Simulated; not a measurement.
# Sn2F6, PBE: a self-consistent calculation at fixed positions

Program: an electronic-structure code (development build), plane waves with its own PAW datasets. The cell is strained, with displaced atoms. It was generated, and needn't be a real material.

## Input

Lengths are in Å, energies in eV and positions fractional. Keys for the starting density, mixing and convergence are left out.

```yaml
crystal:
  lattice:
    - [0.025386, 4.278283, 4.36101]
    - [4.239379, 0.011608, 4.374788]
    - [4.185136, 4.237818, 0.065851]
  atoms:
    - { symbol: Sn, position: [0.987652, 0.00565, 0.006772] }
    - { symbol: Sn, position: [0.47938, 0.522595, 0.49418] }
    - { symbol: F, position: [0.721001, 0.274727, 0.288687] }
    - { symbol: F, position: [0.276765, 0.719282, 0.270656] }
    - { symbol: F, position: [0.274353, 0.715684, 0.726917] }
    - { symbol: F, position: [0.710225, 0.284105, 0.734244] }
    - { symbol: F, position: [0.261837, 0.289172, 0.726262] }
    - { symbol: F, position: [0.731637, 0.708813, 0.265768] }
kpoints:
  mp_grid: { grid: [4, 4, 4], shift: [0.0, 0.0, 0.5] }
magnetization:
  spin_polarized: false
scf:
  occupations: { method: fermi_dirac }
  lower_state_search: "off"
hamiltonian:
  pseudopotentials: { kind: paw }
  xc: pbe
basis:
  ecutwfc: 420
```

## Result

- Free energy: -16900.0534 eV per cell, -2112.5067 eV per atom (its zero depends on the PAW datasets)
- Energy extrapolated to zero smearing: -16900.0534 eV per cell
- Valence electrons: 70
- k-points at the start of the run: 32
- Spin: not polarised

Electrons near each atom are the smooth valence density's integral over a sphere (radii in Å: Sn 1.40, F 0.96). The spheres may overlap, only waves up to 11 Å⁻¹ are summed, and the values aren't ionic charges.

| Atom | Electrons |
|---|---|
| Sn 1 | 11.89 |
| Sn 2 | 13.74 |
| F 3 | 6.77 |
| F 4 | 6.82 |
| F 5 | 6.83 |
| F 6 | 6.73 |
| F 7 | 6.75 |
| F 8 | 6.76 |

Long-wave Fourier components of the smooth valence density, as its integral over the cell times exp(-iG·r), in electrons:

| h k l | d, Å | Re | Im |
|---|---|---|---|
| 1 1 1 | 4.959 | -7.06 | -0.41 |
| 0 1 0 | 4.942 | -8.08 | 0.99 |
| 1 0 0 | 4.920 | -5.92 | -0.67 |
| 0 0 1 | 4.859 | -5.46 | -0.69 |
| 1 1 0 | 4.334 | 33.5 | 0.94 |
| 1 0 1 | 4.252 | 33.1 | 1.81 |
| 0 1 1 | 4.199 | 33.1 | -1.51 |
| 2 1 1 | 3.054 | 6.26 | 0.64 |
| 1 2 1 | 3.044 | 7.21 | -2.04 |
| 0 1 -1 | 3.017 | 6.29 | -0.36 |
| 1 -1 0 | 2.998 | 6.23 | 2.86 |
| 1 0 -1 | 2.988 | 5.90 | 1.72 |
| 1 1 2 | 2.977 | 6.13 | 1.52 |
| 2 2 1 | 2.622 | 1.94 | 0.50 |

This state isn't known to be the ground state.
